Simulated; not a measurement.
# CrF6Ag, a composed functional: a self-consistent calculation at fixed positions

Program: an electronic-structure code (development build), plane waves with its own PAW datasets. The cell is a known structure type with other elements put in, then strained and with its atoms displaced. It was generated, and needn't be a real material.

## Input

Lengths are in Å, energies in eV and positions fractional. Keys for the starting density, mixing and convergence are left out.

```yaml
crystal:
  lattice:
    - [5.107969, -0.000942, 0.010929]
    - [-2.5548, 4.418875, 0.002609]
    - [0.009949, -2.937577, 4.405491]
  atoms:
    - { symbol: Cr, position: [0.984022, 0.956462, 0.981914] }
    - { symbol: F, position: [0.219306, 0.905749, 0.716575] }
    - { symbol: F, position: [0.893637, 0.107361, 0.749662] }
    - { symbol: F, position: [0.654066, 0.538593, 0.761643] }
    - { symbol: F, position: [0.745209, 0.109099, 0.261131] }
    - { symbol: F, position: [0.124168, 0.89134, 0.254792] }
    - { symbol: F, position: [0.37216, 0.501634, 0.240305] }
    - { symbol: Ag, position: [0.50367, 0.97599, 0.489702] }
kpoints:
  mp_grid: { grid: [3, 3, 2], shift: [0, 0, 0] }
magnetization:
  spin_polarized: false
scf:
  occupations: { method: fermi_dirac }
hamiltonian:
  pseudopotentials: { kind: paw }
  xc: { exchange: pbe, correlation: pbe, exx: { coeff: 0.09 } }
basis:
  ecutwfc: 420
```

## Result

The hybrid ran on the mesh above. Its free energy and density were then corrected to a 4×5×4 mesh, by adding the change that a PBE run showed between the two meshes.

- Free energy: -15812.8597 eV per cell, -1976.6075 eV per atom (its zero depends on the PAW datasets)
- Valence electrons: 75
- k-points at the start of the run: 10
- Spin: not polarised

Electrons near each atom are the smooth valence density's integral over a sphere (radii in Å: Cr 1.40, F 0.96, Ag 1.40). The spheres may overlap, only waves up to 11 Å⁻¹ are summed, and the values aren't ionic charges.

| Atom | Electrons |
|---|---|
| Cr 1 | 14.84 |
| F 2 | 6.80 |
| F 3 | 6.74 |
| F 4 | 6.78 |
| F 5 | 6.77 |
| F 6 | 6.74 |
| F 7 | 6.79 |
| Ag 8 | 19.10 |

Long-wave Fourier components of the smooth valence density, as its integral over the cell times exp(-iG·r), in electrons:

| h k l | d, Å | Re | Im |
|---|---|---|---|
| 0 0 1 | 4.411 | -5.36 | 0.07 |
| 1 0 0 | 4.201 | -1.70 | 1.64 |
| 1 -1 0 | 4.192 | 0.39 | 0.04 |
| 0 1 -1 | 4.186 | -5.69 | -0.59 |
| 0 1 0 | 3.681 | 30.8 | 5.91 |
| 1 -1 1 | 3.680 | 31.8 | 1.50 |
| 1 0 -1 | 3.667 | 28.7 | -2.92 |
| 1 0 1 | 2.656 | 14.3 | 5.33 |
| 1 -1 -1 | 2.647 | 14.8 | -6.49 |
| 0 1 -2 | 2.643 | 12.8 | 1.00 |
| 2 -1 0 | 2.554 | 6.13 | -4.55 |
| 1 -2 1 | 2.552 | 8.07 | -4.57 |
| 1 1 -1 | 2.551 | 3.21 | 4.49 |
| 0 1 1 | 2.274 | -5.13 | 0.85 |

This state isn't known to be the ground state.
